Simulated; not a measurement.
# N8Re2Bi2, r2SCAN: a self-consistent calculation at fixed positions

Program: an electronic-structure code (development build), plane waves with its own PAW datasets. The cell is a known structure type with other elements put in, at an estimated volume. It was generated, and needn't be a real material.

## Input

Lengths are in Å, energies in eV and positions fractional. Keys for the starting density, mixing and convergence are left out.

```yaml
crystal:
  lattice:
    - [3.943647, 0.0, 0.0]
    - [1.971823, -7.660269, 0.0]
    - [0.0, 0.0, -5.68485]
  atoms:
    - { symbol: "N", position: [0.188, 0.624, 0.515] }
    - { symbol: "N", position: [0.812, 0.376, 0.015] }
    - { symbol: "N", position: [0.812, 0.376, 0.485] }
    - { symbol: "N", position: [0.188, 0.624, 0.985] }
    - { symbol: Re, position: [0.0839, 0.8322, 0.75] }
    - { symbol: Re, position: [0.9161, 0.1678, 0.25] }
    - { symbol: Bi, position: [0.312, 0.376, 0.75] }
    - { symbol: Bi, position: [0.688, 0.624, 0.25] }
    - { symbol: "N", position: [0.591, 0.818, 0.75] }
    - { symbol: "N", position: [0.409, 0.182, 0.25] }
    - { symbol: "N", position: [0.0, 0.0, 0.0] }
    - { symbol: "N", position: [0.0, 0.0, 0.5] }
kpoints:
  mp_grid: { grid: [5, 3, 3], shift: [0.5, 0.0, 0.0] }
magnetization:
  spin_polarized: false
scf:
  occupations: { method: fermi_dirac }
  lower_state_search: "off"
hamiltonian:
  pseudopotentials: { kind: paw }
  xc: r2scan
basis:
  ecutwfc: 500
```

## Result

- Free energy: -49652.0434 eV per cell, -4137.6703 eV per atom (its zero depends on the PAW datasets)
- Energy extrapolated to zero smearing: -49651.9260 eV per cell
- Valence electrons: 100
- k-points at the start of the run: 16
- Spin: not polarised

Electrons near each atom are the smooth valence density's integral over a sphere (radii in Å: N 1.02, Re 1.40, Bi 1.40). The spheres may overlap, only waves up to 11 Å⁻¹ are summed, and the values aren't ionic charges.

| Atom | Electrons |
|---|---|
| N 1 | 4.73 |
| N 2 | 4.73 |
| N 3 | 4.73 |
| N 4 | 4.73 |
| Re 5 | 14.38 |
| Re 6 | 14.38 |
| Bi 7 | 12.66 |
| Bi 8 | 12.66 |
| N 9 | 4.81 |
| N 10 | 4.81 |
| N 11 | 4.89 |
| N 12 | 4.89 |

Long-wave Fourier components of the smooth valence density, as its integral over the cell times exp(-iG·r), in electrons:

| h k l | d, Å | Re | Im |
|---|---|---|---|
| 0 1 0 | 7.660 | -5.71 | 0.00 |
| 0 1 1 | 4.565 | -12.9 | 0.00 |
| 0 1 -1 | 4.565 | 12.9 | 0.00 |
| 0 2 0 | 3.830 | -6.96 | 0.00 |
| 1 1 0 | 3.819 | 17.1 | 0.00 |
| 1 0 0 | 3.819 | 17.1 | 0.00 |
| 0 2 1 | 3.176 | -35.2 | 0.00 |
| 0 2 -1 | 3.176 | 35.2 | 0.00 |
| 1 0 1 | 3.170 | 21.2 | 0.00 |
| 1 0 -1 | 3.170 | -21.2 | 0.00 |
| 1 1 1 | 3.170 | -21.2 | 0.00 |
| 1 1 -1 | 3.170 | 21.2 | 0.00 |
| 1 2 0 | 3.121 | 9.83 | 0.00 |
| 1 -1 0 | 3.121 | 9.83 | 0.00 |

This state isn't known to be the ground state.
